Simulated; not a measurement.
# Mo2S4, LDA: a self-consistent calculation at fixed positions

Program: an electronic-structure code (development build), plane waves with its own PAW datasets. The cell is strained, with displaced atoms. It was generated, and needn't be a real material.

## Input

Lengths are in Å, energies in eV and positions fractional. Keys for the starting density, mixing and convergence are left out.

```yaml
crystal:
  lattice:
    - [3.180049, 0.000162, -0.001057]
    - [-1.589884, 2.753151, -0.002694]
    - [-0.004217, -0.014847, 12.708584]
  atoms:
    - { symbol: Mo, position: [0.349243, 0.649836, 0.247631], spin: 2, spin_axis: [0.64373, 0.51146, 0.56922] }
    - { symbol: Mo, position: [0.706179, 0.279245, 0.738896], spin: 2, spin_axis: [-0.85098, -0.28935, -0.43831] }
    - { symbol: S, position: [0.366369, 0.656618, 0.610416] }
    - { symbol: S, position: [0.559526, 0.367963, 0.10414] }
    - { symbol: S, position: [0.362355, 0.706135, 0.870872] }
    - { symbol: S, position: [0.688383, 0.380077, 0.379528] }
kpoints:
  mp_grid: { grid: [6, 6, 2], shift: [0.0, 0.0, 0.5] }
magnetization:
  noncollinear: true
  spin_orbit: false
scf:
  occupations: { method: gaussian, width: 0.0251 }
hamiltonian:
  pseudopotentials: { kind: paw }
  xc: lda
basis:
  ecutwfc: 420
```

## Result

- Free energy: -13167.5255 eV per cell, -2194.5876 eV per atom (its zero depends on the PAW datasets)
- Energy extrapolated to zero smearing: -13167.5255 eV per cell
- Valence electrons: 52
- k-points at the start of the run: 36
- Spin: spinor wavefunctions, with every site's spin moment under 0.01 μB

Electrons near each atom are the smooth valence density's integral over a sphere (radii in Å: Mo 1.40, S 1.32). The spheres may overlap, only waves up to 11 Å⁻¹ are summed, and the values aren't ionic charges.

| Atom | Electrons |
|---|---|
| Mo 1 | 12.69 |
| Mo 2 | 12.79 |
| S 3 | 5.37 |
| S 4 | 5.25 |
| S 5 | 5.34 |
| S 6 | 5.32 |

Long-wave Fourier components of the smooth valence density, as its integral over the cell times exp(-iG·r), in electrons:

| h k l | d, Å | Re | Im |
|---|---|---|---|
| 0 0 1 | 12.709 | -0.82 | 0.36 |
| 0 0 2 | 6.354 | -21.7 | -1.79 |
| 0 0 3 | 4.236 | 1.62 | -0.45 |
| 0 0 4 | 3.177 | 5.19 | 0.31 |
| 1 0 0 | 2.754 | -11.7 | 0.58 |
| 1 -1 0 | 2.754 | -10.2 | 3.37 |
| 0 1 0 | 2.753 | -10.3 | -0.37 |
| 1 0 -1 | 2.692 | 7.31 | -3.18 |
| 0 1 -1 | 2.692 | -7.07 | -3.11 |
| 1 -1 1 | 2.692 | 5.46 | -5.33 |
| 1 -1 -1 | 2.691 | -3.15 | 4.95 |
| 1 0 1 | 2.691 | -8.78 | 0.73 |
| 0 1 1 | 2.689 | 8.12 | 3.93 |
| 0 0 5 | 2.542 | -1.44 | -1.05 |

This state isn't known to be the ground state.
